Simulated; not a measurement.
# Sn4F10O2, PBE: a self-consistent calculation at fixed positions

Program: an electronic-structure code (development build), plane waves with its own PAW datasets. The cell matches entry 8101512 of the Crystallography Open Database, at 1.015 times its volume per atom.

## Input

Lengths are in Å, energies in eV and positions fractional. Keys for the starting density, mixing and convergence are left out.

```yaml
crystal:
  lattice:
    - [4.602844, 3.338067, 0.0]
    - [4.602844, -3.338067, 0.0]
    - [-0.860822, -3.338067, -7.498777]
  atoms:
    - { symbol: Sn, position: [0.70278, 0.02825, 0.67453] }
    - { symbol: Sn, position: [0.29722, 0.97175, 0.32547] }
    - { symbol: Sn, position: [0.0, 0.5, 0.5] }
    - { symbol: Sn, position: [0.5, 0.5, 0.0] }
    - { symbol: F, position: [0.7781, 0.2775, 0.5006] }
    - { symbol: F, position: [0.2219, 0.7225, 0.4994] }
    - { symbol: F, position: [0.1555, 0.3966, 0.7589] }
    - { symbol: F, position: [0.8445, 0.6034, 0.2411] }
    - { symbol: F, position: [0.0919, 0.8771, 0.7982] }
    - { symbol: F, position: [0.3247, 0.7063, 0.2018] }
    - { symbol: F, position: [0.9081, 0.1229, 0.2018] }
    - { symbol: F, position: [0.6753, 0.2937, 0.7982] }
    - { symbol: F, position: [0.6503, 0.8007, 0.8496] }
    - { symbol: F, position: [0.3497, 0.1993, 0.1504] }
    - { symbol: O, position: [0.6944, 0.8056, 0.5] }
    - { symbol: O, position: [0.3056, 0.1944, 0.5] }
kpoints:
  mp_grid: { grid: [4, 4, 3], shift: [0.0, 0.0, 0.5] }
magnetization:
  spin_polarized: false
scf:
  occupations: { method: fermi_dirac }
  lower_state_search: "off"
hamiltonian:
  pseudopotentials: { kind: paw }
  xc: pbe
basis:
  ecutwfc: 420
```

## Result

- Free energy: -33318.7088 eV per cell, -2082.4193 eV per atom (its zero depends on the PAW datasets)
- Energy extrapolated to zero smearing: -33318.7088 eV per cell
- Valence electrons: 138
- k-points at the start of the run: 26
- Spin: not polarised

Electrons near each atom are the smooth valence density's integral over a sphere (radii in Å: Sn 1.40, F 0.96, O 0.95). The spheres may overlap, only waves up to 11 Å⁻¹ are summed, and the values aren't ionic charges.

| Atom | Electrons |
|---|---|
| Sn 1 | 12.86 |
| Sn 2 | 12.86 |
| Sn 3 | 12.80 |
| Sn 4 | 11.81 |
| F 5 | 6.75 |
| F 6 | 6.75 |
| F 7 | 6.72 |
| F 8 | 6.72 |
| F 9 | 6.73 |
| F 10 | 6.73 |
| F 11 | 6.73 |
| F 12 | 6.73 |
| F 13 | 6.73 |
| F 14 | 6.73 |
| O 15 | 5.77 |
| O 16 | 5.77 |

Long-wave Fourier components of the smooth valence density, as its integral over the cell times exp(-iG·r), in electrons:

| h k l | d, Å | Re | Im |
|---|---|---|---|
| 0 0 1 | 7.499 | -19.4 | 0.00 |
| 0 1 0 | 5.186 | 0.70 | 0.00 |
| 1 0 -1 | 5.186 | 0.70 | 0.00 |
| 1 0 0 | 4.969 | -3.21 | 0.00 |
| 0 1 1 | 4.969 | -3.21 | 0.00 |
| 1 1 0 | 4.573 | -0.53 | 0.00 |
| 1 1 -1 | 4.119 | 42.1 | 0.00 |
| 0 1 -1 | 3.796 | -10.7 | 0.00 |
| 1 0 -2 | 3.796 | -10.7 | 0.00 |
| 0 0 2 | 3.749 | -5.68 | 0.00 |
| 1 1 1 | 3.720 | -3.45 | 0.00 |
| 0 1 2 | 3.549 | -33.8 | 0.00 |
| 1 0 1 | 3.549 | -33.8 | 0.00 |
| 1 -1 -1 | 3.338 | 41.9 | 0.00 |

This state isn't known to be the ground state.
